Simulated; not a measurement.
# ScCo3B2, a composed functional: a self-consistent calculation at fixed positions

Program: an electronic-structure code (development build), plane waves with its own PAW datasets. The cell is strained, with displaced atoms. It was generated, and needn't be a real material.

## Input

Lengths are in Å, energies in eV and positions fractional. Keys for the starting density, mixing and convergence are left out.

```yaml
crystal:
  lattice:
    - [4.917554, -0.006335, -0.013591]
    - [-2.464263, 4.093821, -0.061926]
    - [-0.008276, -0.048319, 2.985253]
  atoms:
    - { symbol: Sc, position: [0.955414, 0.996118, 0.998861] }
    - { symbol: Co, position: [0.50711, 0.016168, 0.489246], spin: 3.0 }
    - { symbol: Co, position: [0.447303, 0.479384, 0.517579], spin: -3.0 }
    - { symbol: Co, position: [0.006931, 0.492451, 0.467999], spin: 3.0 }
    - { symbol: B, position: [0.288659, 0.647482, 0.020412] }
    - { symbol: B, position: [0.66773, 0.336067, 0.981921] }
kpoints:
  mp_grid: { grid: [4, 5, 6], shift: [0, 0, 0] }
magnetization:
  spin_polarized: true
scf:
  occupations: { method: fermi_dirac }
hamiltonian:
  pseudopotentials: { kind: paw }
  xc:
    exchange: pbe
    correlation: pbe
    exx: { coeff: 0.237, omega: 0.267 }
basis:
  ecutwfc: 420
```

## Result

- Free energy: -17821.7735 eV per cell, -2970.2956 eV per atom (its zero depends on the PAW datasets)
- Energy extrapolated to zero smearing: -17821.7479 eV per cell
- Valence electrons: 68
- k-points at the start of the run: 62
- Spin: collinear
- Total spin moment of the cell: about 1.0 μB

Electrons near each atom are the smooth valence density's integral over a sphere (radii in Å: Sc 1.40, Co 1.39, B 1.15). The spheres may overlap, only waves up to 11 Å⁻¹ are summed, and the values aren't ionic charges. The spin moments are the program's own, from other spheres that don't overlap.

| Atom | Electrons | Spin moment, μB |
|---|---|---|
| Sc 1 | 9.69 | -0.04 |
| Co 2 | 17.62 | 1.18 |
| Co 3 | 17.57 | -1.09 |
| Co 4 | 17.91 | 0.97 |
| B 5 | 3.41 | -0.01 |
| B 6 | 3.16 | -0.02 |

Long-wave Fourier components of the smooth valence density, as its integral over the cell times exp(-iG·r), in electrons:

| h k l | d, Å | Re | Im |
|---|---|---|---|
| 1 -1 0 | 4.219 | -9.21 | 5.28 |
| 1 0 0 | 4.209 | -7.47 | -2.70 |
| 0 1 0 | 4.089 | -8.62 | -3.94 |
| 0 0 1 | 2.984 | -28.5 | -1.98 |
| 1 0 -1 | 2.460 | 14.9 | 7.65 |
| 2 -1 0 | 2.459 | -3.46 | -1.01 |
| 1 -1 1 | 2.450 | 15.2 | 2.91 |
| 0 1 -1 | 2.449 | 14.8 | 2.85 |
| 1 -1 -1 | 2.422 | 14.9 | -5.65 |
| 1 0 1 | 2.410 | 14.9 | 2.22 |
| 1 -2 0 | 2.387 | -4.45 | -2.88 |
| 1 1 0 | 2.381 | -5.65 | 8.30 |
| 0 1 1 | 2.373 | 14.8 | 3.44 |
| 2 -2 0 | 2.110 | 32.2 | 5.29 |

This state isn't known to be the ground state.
